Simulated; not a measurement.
# Ag2InTb, PBE: a self-consistent calculation at fixed positions

Program: an electronic-structure code (development build), plane waves with its own PAW datasets. The cell is a known structure type with other elements put in, at an estimated volume. It was generated, and needn't be a real material.

## Input

Lengths are in Å, energies in eV and positions fractional. Keys for the starting density, mixing and convergence are left out.

```yaml
crystal:
  lattice:
    - [0.0, 3.463261, 3.463261]
    - [3.463261, 0.0, 3.463261]
    - [3.463261, 3.463261, 0.0]
  atoms:
    - { symbol: Ag, position: [0.25, 0.25, 0.25] }
    - { symbol: Ag, position: [0.75, 0.75, 0.75] }
    - { symbol: In, position: [0.0, 0.0, 0.0] }
    - { symbol: Tb, position: [0.5, 0.5, 0.5] }
kpoints:
  mp_grid: { grid: [5, 5, 5], shift: [0.0, 0.0, 0.0] }
magnetization:
  spin_polarized: false
scf:
  occupations: { method: fermi_dirac }
  lower_state_search: "off"
hamiltonian:
  pseudopotentials: { kind: paw }
  xc: pbe
basis:
  ecutwfc: 420
```

## Result

- Free energy: -30718.9129 eV per cell, -7679.7282 eV per atom (its zero depends on the PAW datasets)
- Energy extrapolated to zero smearing: -30718.4713 eV per cell
- Valence electrons: 70
- k-points at the start of the run: 10
- Spin: not polarised

Electrons near each atom are the smooth valence density's integral over a sphere (radii in Å: Ag 1.40, In 1.40, Tb 1.40). The spheres may overlap, only waves up to 11 Å⁻¹ are summed, and the values aren't ionic charges.

| Atom | Electrons |
|---|---|
| Ag 1 | 18.14 |
| Ag 2 | 18.14 |
| In 3 | 11.49 |
| Tb 4 | 16.93 |

Long-wave Fourier components of the smooth valence density, as its integral over the cell times exp(-iG·r), in electrons:

| h k l | d, Å | Re | Im |
|---|---|---|---|
| 0 0 1 | 3.999 | -4.64 | 0.00 |
| 0 1 0 | 3.999 | -4.64 | 0.00 |
| 1 0 0 | 3.999 | -4.64 | 0.00 |
| 1 1 1 | 3.999 | -4.64 | 0.00 |
| 0 1 1 | 3.463 | -6.39 | 0.00 |
| 1 0 1 | 3.463 | -6.39 | 0.00 |
| 1 1 0 | 3.463 | -6.39 | 0.00 |
| 0 1 -1 | 2.449 | 37.0 | 0.00 |
| 1 0 -1 | 2.449 | 37.0 | 0.00 |
| 1 1 2 | 2.449 | 37.0 | 0.00 |
| 1 2 1 | 2.449 | 37.0 | 0.00 |
| 1 -1 0 | 2.449 | 37.0 | 0.00 |
| 2 1 1 | 2.449 | 37.0 | 0.00 |
| 0 1 2 | 2.088 | -3.18 | 0.00 |

This state isn't known to be the ground state.
